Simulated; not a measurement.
# GdBi2Pt4I, r2SCAN: a self-consistent calculation at fixed positions

Program: an electronic-structure code (development build), plane waves with its own PAW datasets. The cell is a known structure type with other elements put in, at an estimated volume. It was generated, and needn't be a real material.

## Input

Lengths are in Å, energies in eV and positions fractional. Keys for the starting density, mixing and convergence are left out.

```yaml
crystal:
  lattice:
    - [4.129209, 0.0, 0.0]
    - [0.0, 4.129209, 0.0]
    - [0.0, 0.0, 10.074526]
  atoms:
    - { symbol: Gd, position: [0.0, 0.0, 0.0] }
    - { symbol: Bi, position: [0.5, 0.5, 0.7396] }
    - { symbol: Bi, position: [0.5, 0.5, 0.2604] }
    - { symbol: Pt, position: [0.5, 0.0, 0.856] }
    - { symbol: Pt, position: [0.0, 0.5, 0.856] }
    - { symbol: Pt, position: [0.5, 0.0, 0.144] }
    - { symbol: Pt, position: [0.0, 0.5, 0.144] }
    - { symbol: I, position: [0.0, 0.0, 0.5] }
kpoints:
  mp_grid: { grid: [4, 4, 2], shift: [0.5, 0.5, 0.5] }
magnetization:
  spin_polarized: false
scf:
  occupations: { method: cold, width: 0.1288 }
hamiltonian:
  pseudopotentials: { kind: paw }
  xc: r2scan
basis:
  ecutwfc: 500
```

## Result

- Free energy: -91827.2347 eV per cell, -11478.4043 eV per atom (its zero depends on the PAW datasets)
- Energy extrapolated to zero smearing: -91827.2344 eV per cell
- Valence electrons: 137
- k-points at the start of the run: 16 (the crystal's symmetry wasn't imposed)
- Spin: not polarised

Electrons near each atom are the smooth valence density's integral over a sphere (radii in Å: Gd 1.40, Bi 1.40, Pt 1.40, I 1.40). The spheres may overlap, only waves up to 11 Å⁻¹ are summed, and the values aren't ionic charges.

| Atom | Electrons |
|---|---|
| Gd 1 | 16.98 |
| Bi 2 | 13.62 |
| Bi 3 | 13.62 |
| Pt 4 | 17.69 |
| Pt 5 | 17.69 |
| Pt 6 | 17.69 |
| Pt 7 | 17.69 |
| I 8 | 15.07 |

Long-wave Fourier components of the smooth valence density, as its integral over the cell times exp(-iG·r), in electrons:

| h k l | d, Å | Re | Im |
|---|---|---|---|
| 0 0 1 | 10.075 | 41.3 | 0.00 |
| 0 0 2 | 5.037 | -8.54 | 0.00 |
| 0 1 0 | 4.129 | 5.27 | 0.00 |
| 1 0 0 | 4.129 | 5.27 | 0.00 |
| 0 1 1 | 3.821 | 1.78 | 0.00 |
| 0 1 -1 | 3.821 | 1.78 | 0.00 |
| 1 0 1 | 3.821 | 1.78 | 0.00 |
| 1 0 -1 | 3.821 | 1.78 | 0.00 |
| 0 0 3 | 3.358 | -39.8 | 0.00 |
| 0 1 2 | 3.193 | 38.4 | 0.00 |
| 0 1 -2 | 3.193 | 38.4 | 0.00 |
| 1 0 2 | 3.193 | 38.4 | 0.00 |
| 1 0 -2 | 3.193 | 38.4 | 0.00 |
| 1 1 0 | 2.920 | -7.03 | 0.00 |

This state isn't known to be the ground state.
